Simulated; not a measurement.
# Br2F6Rb2Pb2, r2SCAN: a self-consistent calculation at fixed positions

Program: an electronic-structure code (development build), plane waves with its own PAW datasets. The cell is a known structure type with other elements put in, at an estimated volume. It was generated, and needn't be a real material.

## Input

Lengths are in Å, energies in eV and positions fractional. Keys for the starting density, mixing and convergence are left out.

```yaml
crystal:
  lattice:
    - [7.793686, 0.0, 0.0]
    - [-1.061991, 4.363071, 0.0]
    - [-3.069208, -2.433377, 8.093016]
  atoms:
    - { symbol: Br, position: [0.7687, 0.4343, 0.0704] }
    - { symbol: Br, position: [0.2313, 0.5657, 0.9296] }
    - { symbol: F, position: [0.435, 0.403, 0.32] }
    - { symbol: F, position: [0.565, 0.597, 0.68] }
    - { symbol: Rb, position: [0.6864, 0.0097, 0.3447] }
    - { symbol: Rb, position: [0.3136, 0.9903, 0.6553] }
    - { symbol: Pb, position: [0.1626, 0.3091, 0.2099] }
    - { symbol: Pb, position: [0.8374, 0.6909, 0.7901] }
    - { symbol: F, position: [0.125, 0.306, 0.415] }
    - { symbol: F, position: [0.875, 0.694, 0.585] }
    - { symbol: F, position: [0.236, 0.764, 0.301] }
    - { symbol: F, position: [0.764, 0.236, 0.699] }
kpoints:
  mp_grid: { grid: [3, 4, 3], shift: [0.0, 0.5, 0.5] }
magnetization:
  spin_polarized: false
scf:
  occupations: { method: fermi_dirac }
  lower_state_search: "off"
hamiltonian:
  pseudopotentials: { kind: paw }
  xc: r2scan
basis:
  ecutwfc: 500
```

## Result

- Free energy: -40847.7878 eV per cell, -3403.9823 eV per atom (its zero depends on the PAW datasets)
- Energy extrapolated to zero smearing: -40847.7043 eV per cell
- Valence electrons: 102
- k-points at the start of the run: 18
- Spin: not polarised

Electrons near each atom are the smooth valence density's integral over a sphere (radii in Å: Br 1.40, F 0.96, Rb 1.40, Pb 1.40). The spheres may overlap, only waves up to 11 Å⁻¹ are summed, and the values aren't ionic charges.

| Atom | Electrons |
|---|---|
| Br 1 | 6.01 |
| Br 2 | 6.01 |
| F 3 | 6.79 |
| F 4 | 6.79 |
| Rb 5 | 7.45 |
| Rb 6 | 7.45 |
| Pb 7 | 12.47 |
| Pb 8 | 12.47 |
| F 9 | 6.76 |
| F 10 | 6.76 |
| F 11 | 6.80 |
| F 12 | 6.80 |

Long-wave Fourier components of the smooth valence density, as its integral over the cell times exp(-iG·r), in electrons:

| h k l | d, Å | Re | Im |
|---|---|---|---|
| 0 0 1 | 8.093 | -13.2 | 0.00 |
| 1 0 0 | 6.932 | 6.46 | 0.00 |
| 1 0 -1 | 6.784 | 30.1 | 0.00 |
| 1 0 1 | 4.453 | -21.1 | 0.00 |
| 1 0 -2 | 4.336 | -3.72 | 0.00 |
| 0 1 -1 | 4.244 | 12.3 | 0.00 |
| 1 -1 0 | 4.234 | 7.23 | 0.00 |
| 0 1 0 | 4.178 | -17.0 | 0.00 |
| 0 0 2 | 4.046 | -26.9 | 0.00 |
| 1 -1 1 | 3.825 | 16.3 | 0.00 |
| 2 0 -1 | 3.785 | 16.6 | 0.00 |
| 1 -1 -1 | 3.683 | -23.6 | 0.00 |
| 2 0 0 | 3.466 | -24.8 | 0.00 |
| 0 1 -2 | 3.444 | 2.37 | 0.00 |

This state isn't known to be the ground state.
